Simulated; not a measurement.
# SCs2P6, PBE with spin-orbit coupling: a self-consistent calculation at fixed positions

Program: an electronic-structure code (development build), plane waves with its own PAW datasets. The cell is a known structure type with other elements put in, then strained and with its atoms displaced. It was generated, and needn't be a real material.

## Input

Lengths are in Å, energies in eV and positions fractional. Keys for the starting density, mixing and convergence are left out.

```yaml
crystal:
  lattice:
    - [7.106411, 0.028612, 0.100995]
    - [-3.528426, 5.887461, 0.04191]
    - [0.081034, 0.085614, 5.379527]
  atoms:
    - { symbol: S, position: [0.014962, 0.05807, 0.493354] }
    - { symbol: Cs, position: [0.65466, 0.315053, 0.205706] }
    - { symbol: Cs, position: [0.324571, 0.662058, 0.822072] }
    - { symbol: P, position: [0.14258, 0.302051, 0.266575] }
    - { symbol: P, position: [0.669473, 0.864189, 0.321596] }
    - { symbol: P, position: [0.136701, 0.847747, 0.301573] }
    - { symbol: P, position: [0.292735, 0.117001, 0.729067] }
    - { symbol: P, position: [0.837694, 0.692148, 0.718906] }
    - { symbol: P, position: [0.870835, 0.124175, 0.693412] }
kpoints:
  mp_grid: { grid: [3, 3, 4], shift: [0.5, 0.5, 0.5] }
magnetization:
  noncollinear: true
  spin_orbit: true
scf:
  occupations: { method: fermi_dirac }
hamiltonian:
  pseudopotentials: { kind: paw_fr }
  xc: pbe
basis:
  ecutwfc: 420
```

## Result

- Free energy: -16776.2146 eV per cell, -1864.0238 eV per atom (its zero depends on the PAW datasets)
- Energy extrapolated to zero smearing: -16776.1299 eV per cell
- Valence electrons: 54
- k-points at the start of the run: 18
- Spin: spinor wavefunctions, with every site's spin moment under 0.01 μB

Electrons near each atom are the smooth valence density's integral over a sphere (radii in Å: S 1.32, Cs 1.40, P 1.39). The spheres may overlap, only waves up to 11 Å⁻¹ are summed, and the values aren't ionic charges.

| Atom | Electrons |
|---|---|
| S 1 | 6.91 |
| Cs 2 | 6.73 |
| Cs 3 | 6.73 |
| P 4 | 4.86 |
| P 5 | 4.20 |
| P 6 | 4.16 |
| P 7 | 4.25 |
| P 8 | 4.08 |
| P 9 | 5.25 |

Long-wave Fourier components of the smooth valence density, as its integral over the cell times exp(-iG·r), in electrons:

| h k l | d, Å | Re | Im |
|---|---|---|---|
| 1 0 0 | 6.106 | 4.81 | -1.13 |
| 1 -1 0 | 6.066 | 4.17 | 1.85 |
| 0 1 0 | 5.899 | 6.08 | -1.45 |
| 0 0 1 | 5.376 | -5.79 | -0.40 |
| 1 0 1 | 4.120 | -2.30 | -0.71 |
| 1 -1 1 | 4.041 | -9.26 | 0.10 |
| 0 1 1 | 4.037 | -12.4 | 1.07 |
| 1 -1 -1 | 4.006 | -2.92 | -2.32 |
| 1 0 -1 | 3.955 | -10.1 | -2.05 |
| 0 1 -1 | 3.913 | -1.53 | 0.81 |
| 2 -1 0 | 3.552 | 7.36 | 1.32 |
| 1 1 0 | 3.452 | 6.37 | -1.18 |
| 1 -2 0 | 3.430 | 6.15 | 2.03 |
| 2 0 0 | 3.053 | -4.30 | -1.55 |

This state isn't known to be the ground state.
